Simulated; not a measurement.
# As3Nb4Au4, r2SCAN: a self-consistent calculation at fixed positions

Program: an electronic-structure code (development build), plane waves with its own PAW datasets. The cell is a crystal's, with a point defect. It was generated, and needn't be a real material.

## Input

Lengths are in Å, energies in eV and positions fractional. Keys for the starting density, mixing and convergence are left out.

```yaml
crystal:
  lattice:
    - [7.197557, 0.269185, 0.113216]
    - [0.139578, 3.73213, -0.040794]
    - [0.13707, -0.09525, 8.503285]
  atoms:
    - { symbol: As, position: [0.224287, 0.309352, 0.644028] }
    - { symbol: As, position: [0.743056, 0.310207, 0.908663] }
    - { symbol: As, position: [0.721883, 0.776954, 0.375426] }
    - { symbol: Nb, position: [0.122774, 0.185522, 0.972224] }
    - { symbol: Nb, position: [0.324887, 0.765932, 0.447619] }
    - { symbol: Nb, position: [0.621956, 0.260823, 0.584156] }
    - { symbol: Nb, position: [0.827587, 0.74961, 0.052529] }
    - { symbol: Au, position: [0.024795, 0.265491, 0.320952] }
    - { symbol: Au, position: [0.477177, 0.700779, 0.873145] }
    - { symbol: Au, position: [0.499033, 0.256593, 0.166358] }
    - { symbol: Au, position: [0.978546, 0.741396, 0.673539] }
kpoints:
  mp_grid: { grid: [3, 5, 2], shift: [0.0, 0.0, 0.0] }
magnetization:
  spin_polarized: false
scf:
  occupations: { method: fermi_dirac }
  lower_state_search: "off"
hamiltonian:
  pseudopotentials: { kind: paw }
  xc: r2scan
basis:
  ecutwfc: 500
```

## Result

- Free energy: -85498.4838 eV per cell, -7772.5894 eV per atom (its zero depends on the PAW datasets)
- Energy extrapolated to zero smearing: -85498.3570 eV per cell
- Valence electrons: 173
- k-points at the start of the run: 16
- Spin: not polarised

Electrons near each atom are the smooth valence density's integral over a sphere (radii in Å: As 1.40, Nb 1.40, Au 1.40). The spheres may overlap, only waves up to 11 Å⁻¹ are summed, and the values aren't ionic charges.

| Atom | Electrons |
|---|---|
| As 1 | 14.44 |
| As 2 | 14.88 |
| As 3 | 14.16 |
| Nb 4 | 10.98 |
| Nb 5 | 11.12 |
| Nb 6 | 11.12 |
| Nb 7 | 11.64 |
| Au 8 | 17.76 |
| Au 9 | 17.90 |
| Au 10 | 17.75 |
| Au 11 | 17.91 |

Long-wave Fourier components of the smooth valence density, as its integral over the cell times exp(-iG·r), in electrons:

| h k l | d, Å | Re | Im |
|---|---|---|---|
| 0 0 1 | 8.498 | 0.03 | 6.19 |
| 1 0 0 | 7.179 | -0.86 | 10.7 |
| 1 0 1 | 5.576 | -3.83 | 15.2 |
| 1 0 -1 | 5.397 | -18.0 | 9.57 |
| 0 0 2 | 4.249 | 4.31 | 7.75 |
| 0 1 0 | 3.724 | -9.82 | -9.79 |
| 1 0 2 | 3.711 | -18.7 | 1.38 |
| 1 0 -2 | 3.605 | 4.61 | 9.11 |
| 2 0 0 | 3.590 | 11.4 | -7.74 |
| 0 1 -1 | 3.441 | 10.7 | 0.19 |
| 1 1 0 | 3.412 | -8.22 | -2.33 |
| 0 1 1 | 3.381 | -14.1 | -16.6 |
| 2 0 1 | 3.347 | 9.22 | -0.07 |
| 2 0 -1 | 3.268 | 8.16 | 12.1 |

This state isn't known to be the ground state.
